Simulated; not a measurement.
# F6PtBi2, PBE: a self-consistent calculation at fixed positions

Program: an electronic-structure code (development build), plane waves with its own PAW datasets. The cell is a known structure type with other elements put in, then strained and with its atoms displaced. It was generated, and needn't be a real material.

## Input

Lengths are in Å, energies in eV and positions fractional. Keys for the starting density, mixing and convergence are left out.

```yaml
crystal:
  lattice:
    - [0.019629, 4.309052, 4.319973]
    - [4.361165, -0.003312, 4.342914]
    - [4.415067, 4.385895, -0.057214]
  atoms:
    - { symbol: F, position: [0.810238, 0.228945, 0.179911] }
    - { symbol: F, position: [0.215992, 0.785186, 0.235043] }
    - { symbol: F, position: [0.151465, 0.854279, 0.785065] }
    - { symbol: F, position: [0.812239, 0.16619, 0.82854] }
    - { symbol: F, position: [0.218046, 0.208397, 0.754623] }
    - { symbol: F, position: [0.810049, 0.815498, 0.175571] }
    - { symbol: Pt, position: [0.980723, 0.024835, 0.005424] }
    - { symbol: Bi, position: [0.189691, 0.305534, 0.300571] }
    - { symbol: Bi, position: [0.756625, 0.751399, 0.737242] }
kpoints:
  mp_grid: { grid: [4, 4, 4], shift: [0.5, 0.5, 0.5] }
magnetization:
  spin_polarized: false
scf:
  occupations: { method: fermi_dirac }
  lower_state_search: "off"
hamiltonian:
  pseudopotentials: { kind: paw }
  xc: pbe
basis:
  ecutwfc: 420
```

## Result

- Free energy: -42149.3874 eV per cell, -4683.2653 eV per atom (its zero depends on the PAW datasets)
- Energy extrapolated to zero smearing: -42149.2968 eV per cell
- Valence electrons: 90
- k-points at the start of the run: 32
- Spin: not polarised

Electrons near each atom are the smooth valence density's integral over a sphere (radii in Å: F 0.96, Pt 1.40, Bi 1.40). The spheres may overlap, only waves up to 11 Å⁻¹ are summed, and the values aren't ionic charges.

| Atom | Electrons |
|---|---|
| F 1 | 6.98 |
| F 2 | 6.67 |
| F 3 | 6.91 |
| F 4 | 7.34 |
| F 5 | 6.76 |
| F 6 | 6.98 |
| Pt 7 | 21.33 |
| Bi 8 | 12.52 |
| Bi 9 | 12.53 |

Long-wave Fourier components of the smooth valence density, as its integral over the cell times exp(-iG·r), in electrons:

| h k l | d, Å | Re | Im |
|---|---|---|---|
| 0 0 1 | 5.110 | 20.8 | 0.42 |
| 0 1 0 | 5.027 | 24.0 | -2.34 |
| 1 1 1 | 5.021 | 28.4 | -1.77 |
| 1 0 0 | 4.991 | 32.5 | 2.57 |
| 0 1 1 | 4.378 | 10.1 | 5.80 |
| 1 1 0 | 4.359 | 7.19 | 0.40 |
| 1 0 1 | 4.348 | 6.81 | 7.43 |
| 1 1 2 | 3.111 | 17.7 | 0.51 |
| 0 1 -1 | 3.107 | 20.4 | -6.60 |
| 1 0 -1 | 3.101 | 19.4 | 9.81 |
| 1 2 1 | 3.077 | 18.9 | -4.11 |
| 1 -1 0 | 3.059 | 20.4 | 7.22 |
| 2 1 1 | 3.051 | 19.3 | 4.49 |
| 0 1 2 | 2.659 | 10.6 | -4.64 |

This state isn't known to be the ground state.
